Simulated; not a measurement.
# PTb, PBE: a self-consistent calculation at fixed positions

Program: an electronic-structure code (development build), plane waves with its own PAW datasets. The cell is a crystal's, with a point defect. It was generated, and needn't be a real material.

## Input

Lengths are in Å, energies in eV and positions fractional. Keys for the starting density, mixing and convergence are left out.

```yaml
crystal:
  lattice:
    - [0.057584, 2.784408, 2.749049]
    - [2.797448, 0.056252, 2.750381]
    - [2.88193, 2.870222, -0.02823]
  atoms:
    - { symbol: P, position: [0.982628, 0.016105, 0.047486] }
    - { symbol: Tb, position: [0.515495, 0.471406, 0.515969] }
kpoints:
  mp_grid: { grid: [6, 6, 6], shift: [0.5, 0.0, 0.5] }
magnetization:
  spin_polarized: false
scf:
  occupations: { method: fermi_dirac }
  lower_state_search: "off"
hamiltonian:
  pseudopotentials: { kind: paw }
  xc: pbe
basis:
  ecutwfc: 420
```

## Result

- Free energy: -10697.0688 eV per cell, -5348.5344 eV per atom (its zero depends on the PAW datasets)
- Energy extrapolated to zero smearing: -10696.6776 eV per cell
- Valence electrons: 24
- k-points at the start of the run: 108
- Spin: not polarised

Electrons near each atom are the smooth valence density's integral over a sphere (radii in Å: P 1.39, Tb 1.40). The spheres may overlap, only waves up to 11 Å⁻¹ are summed, and the values aren't ionic charges.

| Atom | Electrons |
|---|---|
| P 1 | 4.65 |
| Tb 2 | 16.94 |

Long-wave Fourier components of the smooth valence density, as its integral over the cell times exp(-iG·r), in electrons:

| h k l | d, Å | Re | Im |
|---|---|---|---|
| 0 0 1 | 3.298 | -10.2 | 0.57 |
| 1 1 1 | 3.254 | -10.2 | -0.42 |
| 0 1 0 | 3.169 | -9.85 | -2.39 |
| 1 0 0 | 3.167 | -9.99 | 1.42 |
| 0 1 1 | 2.808 | 12.4 | 0.23 |
| 1 0 1 | 2.796 | 12.3 | -2.45 |
| 1 1 0 | 2.764 | 12.3 | 0.90 |
| 1 1 2 | 2.034 | 8.06 | -1.12 |
| 1 0 -1 | 1.979 | 7.80 | 0.13 |
| 0 1 -1 | 1.976 | 7.51 | 2.14 |
| 1 2 1 | 1.961 | 7.59 | 1.11 |
| 2 1 1 | 1.956 | 7.63 | -0.90 |
| 1 -1 0 | 1.933 | 7.25 | -1.95 |
| 0 1 2 | 1.720 | -6.19 | 0.17 |

This state isn't known to be the ground state.
